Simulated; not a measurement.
# Sc4O8Cu4, PBE +U: a self-consistent calculation at fixed positions

Program: an electronic-structure code (development build), plane waves with its own PAW datasets. The cell matches entry 1531592 of the Crystallography Open Database, at 1.041 times its volume per atom.

## Input

Lengths are in Å, energies in eV and positions fractional. Keys for the starting density, mixing and convergence are left out.

```yaml
crystal:
  lattice:
    - [1.63998527, 2.84053657, 0.0]
    - [-1.63998527, 2.84053657, 11.52007943]
    - [3.27997054, 0.0, 11.52007943]
  atoms:
    - { symbol: Sc, position: [0.0, 0.0, 0.0] }
    - { symbol: Sc, position: [0.5, 0.5, 0.5] }
    - { symbol: Sc, position: [0.25, 0.75, 0.75] }
    - { symbol: Sc, position: [0.75, 0.25, 0.25] }
    - { symbol: O, position: [0.4553, 0.2114, 0.878] }
    - { symbol: O, position: [0.9553, 0.7114, 0.378] }
    - { symbol: O, position: [0.20525, 0.12805, 0.46135] }
    - { symbol: O, position: [0.70525, 0.62805, 0.96135] }
    - { symbol: O, position: [0.2947, 0.372, 0.0386] }
    - { symbol: O, position: [0.7947, 0.872, 0.5386] }
    - { symbol: O, position: [0.04475, 0.28865, 0.62195] }
    - { symbol: O, position: [0.54475, 0.78865, 0.12195] }
    - { symbol: Cu, position: [0.375, 0.2917, 0.9583] }
    - { symbol: Cu, position: [0.875, 0.7917, 0.4583] }
    - { symbol: Cu, position: [0.12495, 0.20835, 0.54165] }
    - { symbol: Cu, position: [0.62495, 0.70835, 0.04165] }
kpoints:
  mp_grid: { grid: [6, 3, 3], shift: [0.5, 0.0, 0.0] }
magnetization:
  spin_polarized: true
scf:
  occupations: { method: fermi_dirac }
hamiltonian:
  pseudopotentials: { kind: paw }
  xc: pbe
  hubbard:
    projectors: all-electron-ortho-atomic
    sites: [{ species: Cu, l: d, u_eff: 4.49 }]
basis:
  ecutwfc: 420
```

## Result

- Free energy: -39599.0842 eV per cell, -2474.9428 eV per atom (its zero depends on the PAW datasets)
- Energy extrapolated to zero smearing: -39599.0842 eV per cell
- Valence electrons: 168
- k-points at the start of the run: 27
- Spin: collinear, with every site's spin moment under 0.01 μB

Electrons near each atom are the smooth valence density's integral over a sphere (radii in Å: Sc 1.40, O 0.95, Cu 1.40). The spheres may overlap, only waves up to 11 Å⁻¹ are summed, and the values aren't ionic charges.

| Atom | Electrons |
|---|---|
| Sc 1 | 9.82 |
| Sc 2 | 9.82 |
| Sc 3 | 9.82 |
| Sc 4 | 9.82 |
| O 5 | 5.73 |
| O 6 | 5.73 |
| O 7 | 5.73 |
| O 8 | 5.73 |
| O 9 | 5.73 |
| O 10 | 5.73 |
| O 11 | 5.73 |
| O 12 | 5.73 |
| Cu 13 | 18.92 |
| Cu 14 | 18.92 |
| Cu 15 | 18.92 |
| Cu 16 | 18.92 |

Long-wave Fourier components of the smooth valence density, as its integral over the cell times exp(-iG·r), in electrons:

| h k l | d, Å | Re | Im |
|---|---|---|---|
| 0 2 2 | 5.760 | -14.2 | 0.00 |
| 0 4 4 | 2.880 | 59.9 | 0.00 |
| 0 1 -1 | 2.841 | -21.9 | 0.01 |
| 1 0 1 | 2.841 | -21.9 | -0.01 |
| 1 1 0 | 2.841 | -21.9 | 0.00 |
| 0 2 0 | 2.758 | -64.1 | 0.02 |
| 1 1 2 | 2.758 | -64.1 | -0.02 |
| 0 0 2 | 2.758 | 64.1 | 0.02 |
| 1 -1 0 | 2.758 | 64.1 | 0.02 |
| 1 2 1 | 2.758 | 64.1 | 0.00 |
| 1 0 -1 | 2.758 | -64.1 | 0.00 |
| 0 3 1 | 2.548 | 41.6 | -0.01 |
| 1 2 3 | 2.548 | 41.6 | 0.01 |
| 0 1 3 | 2.548 | 41.6 | 0.01 |

This state isn't known to be the ground state.
